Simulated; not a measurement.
# O4Cl2Cd2Bi2, a composed functional: a self-consistent calculation at fixed positions

Program: an electronic-structure code (development build), plane waves with its own PAW datasets. The cell is a known structure type with other elements put in, at an estimated volume, with no exact symmetry. It was generated, and needn't be a real material.

## Input

Lengths are in Å, energies in eV and positions fractional. Keys for the starting density, mixing and convergence are left out.

```yaml
crystal:
  lattice:
    - [7.23087574, 0.20829627, 0.26844809]
    - [0.11364138, 4.11427283, 0.06052856]
    - [-0.94404355, 0.0535649, 5.76991391]
  atoms:
    - { symbol: O, position: [0.860939, 0.260174, 0.499486] }
    - { symbol: O, position: [0.141407, 0.744665, 0.491408] }
    - { symbol: O, position: [0.402011, 0.259393, 0.556105] }
    - { symbol: O, position: [0.594857, 0.737951, 0.453399] }
    - { symbol: Cl, position: [0.824246, 0.745564, 0.031299] }
    - { symbol: Cl, position: [0.18699, 0.229494, 0.976326] }
    - { symbol: Cd, position: [0.924052, 0.741969, 0.661674] }
    - { symbol: Cd, position: [0.09578, 0.237912, 0.328149] }
    - { symbol: Bi, position: [0.60663, 0.248852, 0.315184] }
    - { symbol: Bi, position: [0.416184, 0.747882, 0.689687] }
kpoints:
  mp_grid: { grid: [3, 5, 3], shift: [0.5, 0.0, 0.5] }
magnetization:
  spin_polarized: false
scf:
  occupations: { method: methfessel_paxton, width: 0.0633 }
  lower_state_search: "off"
hamiltonian:
  pseudopotentials: { kind: paw }
  xc: { exchange: r2scan, correlation: pbe }
basis:
  ecutwfc: 500
```

## Result

- Free energy: -45798.4153 eV per cell, -4579.8415 eV per atom (its zero depends on the PAW datasets)
- Energy extrapolated to zero smearing: -45798.4153 eV per cell
- Valence electrons: 108
- k-points at the start of the run: 23
- Spin: not polarised

Electrons near each atom are the smooth valence density's integral over a sphere (radii in Å: O 0.95, Cl 1.28, Cd 1.40, Bi 1.40). The spheres may overlap, only waves up to 11 Å⁻¹ are summed, and the values aren't ionic charges.

| Atom | Electrons |
|---|---|
| O 1 | 5.80 |
| O 2 | 5.78 |
| O 3 | 5.79 |
| O 4 | 5.84 |
| Cl 5 | 6.32 |
| Cl 6 | 6.38 |
| Cd 7 | 18.95 |
| Cd 8 | 18.94 |
| Bi 9 | 12.93 |
| Bi 10 | 12.95 |

Long-wave Fourier components of the smooth valence density, as its integral over the cell times exp(-iG·r), in electrons:

| h k l | d, Å | Re | Im |
|---|---|---|---|
| 1 0 0 | 7.170 | 13.2 | -0.81 |
| 0 0 1 | 5.799 | -37.2 | -0.70 |
| 1 0 -1 | 4.815 | -1.47 | 0.69 |
| 1 0 1 | 4.255 | -1.90 | -1.34 |
| 0 1 0 | 4.108 | -0.38 | 0.06 |
| 1 1 0 | 3.660 | -10.1 | -1.26 |
| 2 0 0 | 3.585 | 16.6 | -2.20 |
| 1 -1 0 | 3.476 | 11.3 | -2.06 |
| 0 1 1 | 3.395 | -35.3 | -2.29 |
| 0 1 -1 | 3.311 | 37.4 | 0.98 |
| 2 0 -1 | 3.237 | 22.6 | -3.69 |
| 1 1 -1 | 3.154 | 4.42 | 0.07 |
| 1 -1 -1 | 3.098 | -4.24 | 2.22 |
| 1 1 1 | 3.040 | -15.1 | -1.29 |

This state isn't known to be the ground state.
